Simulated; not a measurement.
# Ca4Si8, a composed functional: a self-consistent calculation at fixed positions

Program: an electronic-structure code (development build), plane waves with its own PAW datasets. The cell is a known structure type with other elements put in, then strained and with its atoms displaced. It was generated, and needn't be a real material.

## Input

Lengths are in Å, energies in eV and positions fractional. Keys for the starting density, mixing and convergence are left out.

```yaml
crystal:
  lattice:
    - [7.360246, 0.025201, -0.033947]
    - [0.014936, 4.329018, 0.003283]
    - [-0.037829, 0.006172, 8.117151]
  atoms:
    - { symbol: Ca, position: [0.019318, 0.258032, 0.680635] }
    - { symbol: Ca, position: [0.466463, 0.7601, 0.188716] }
    - { symbol: Ca, position: [0.533121, 0.247013, 0.8083] }
    - { symbol: Ca, position: [0.974762, 0.746332, 0.317577] }
    - { symbol: Si, position: [0.282109, 0.244547, 0.394823] }
    - { symbol: Si, position: [0.239856, 0.754087, 0.885684] }
    - { symbol: Si, position: [0.75563, 0.234266, 0.113665] }
    - { symbol: Si, position: [0.72764, 0.732222, 0.621743] }
    - { symbol: Si, position: [0.144372, 0.246913, 0.061639] }
    - { symbol: Si, position: [0.359355, 0.741637, 0.563922] }
    - { symbol: Si, position: [0.648755, 0.243301, 0.439592] }
    - { symbol: Si, position: [0.861175, 0.762742, 0.937099] }
kpoints:
  mp_grid: { grid: [3, 4, 3], shift: [0.0, 0.0, 0.0] }
magnetization:
  spin_polarized: false
scf:
  occupations: { method: gaussian, width: 0.2542 }
  lower_state_search: "off"
hamiltonian:
  pseudopotentials: { kind: paw }
  xc: { exchange: { b88: 0.7, pbe: 0.3 }, correlation: pbe }
basis:
  ecutwfc: 420
```

## Result

- Free energy: -12384.2765 eV per cell, -1032.0230 eV per atom (its zero depends on the PAW datasets)
- Energy extrapolated to zero smearing: -12384.1690 eV per cell
- Valence electrons: 72
- k-points at the start of the run: 19
- Spin: not polarised

Electrons near each atom are the smooth valence density's integral over a sphere (radii in Å: Ca 1.40, Si 1.40). The spheres may overlap, only waves up to 11 Å⁻¹ are summed, and the values aren't ionic charges.

| Atom | Electrons |
|---|---|
| Ca 1 | 8.49 |
| Ca 2 | 8.50 |
| Ca 3 | 8.51 |
| Ca 4 | 8.46 |
| Si 5 | 3.19 |
| Si 6 | 3.14 |
| Si 7 | 3.13 |
| Si 8 | 3.20 |
| Si 9 | 3.03 |
| Si 10 | 3.12 |
| Si 11 | 3.10 |
| Si 12 | 3.06 |

Long-wave Fourier components of the smooth valence density, as its integral over the cell times exp(-iG·r), in electrons:

| h k l | d, Å | Re | Im |
|---|---|---|---|
| 0 0 1 | 8.117 | -0.89 | 0.40 |
| 1 0 0 | 7.360 | -0.49 | 0.38 |
| 1 0 -1 | 5.478 | -4.23 | -0.18 |
| 1 0 1 | 5.427 | -6.21 | -0.10 |
| 0 1 0 | 4.329 | 0.37 | -0.04 |
| 0 0 2 | 4.058 | -12.5 | -0.42 |
| 0 1 1 | 3.822 | 17.9 | -0.44 |
| 0 1 -1 | 3.817 | -16.1 | 1.07 |
| 1 1 0 | 3.743 | 0.13 | 0.16 |
| 1 -1 0 | 3.720 | -1.86 | -0.08 |
| 2 0 0 | 3.680 | 16.3 | 0.68 |
| 1 0 -2 | 3.568 | 1.22 | -0.60 |
| 1 0 2 | 3.540 | 0.44 | -0.37 |
| 1 1 -1 | 3.403 | 1.90 | -0.12 |

This state isn't known to be the ground state.
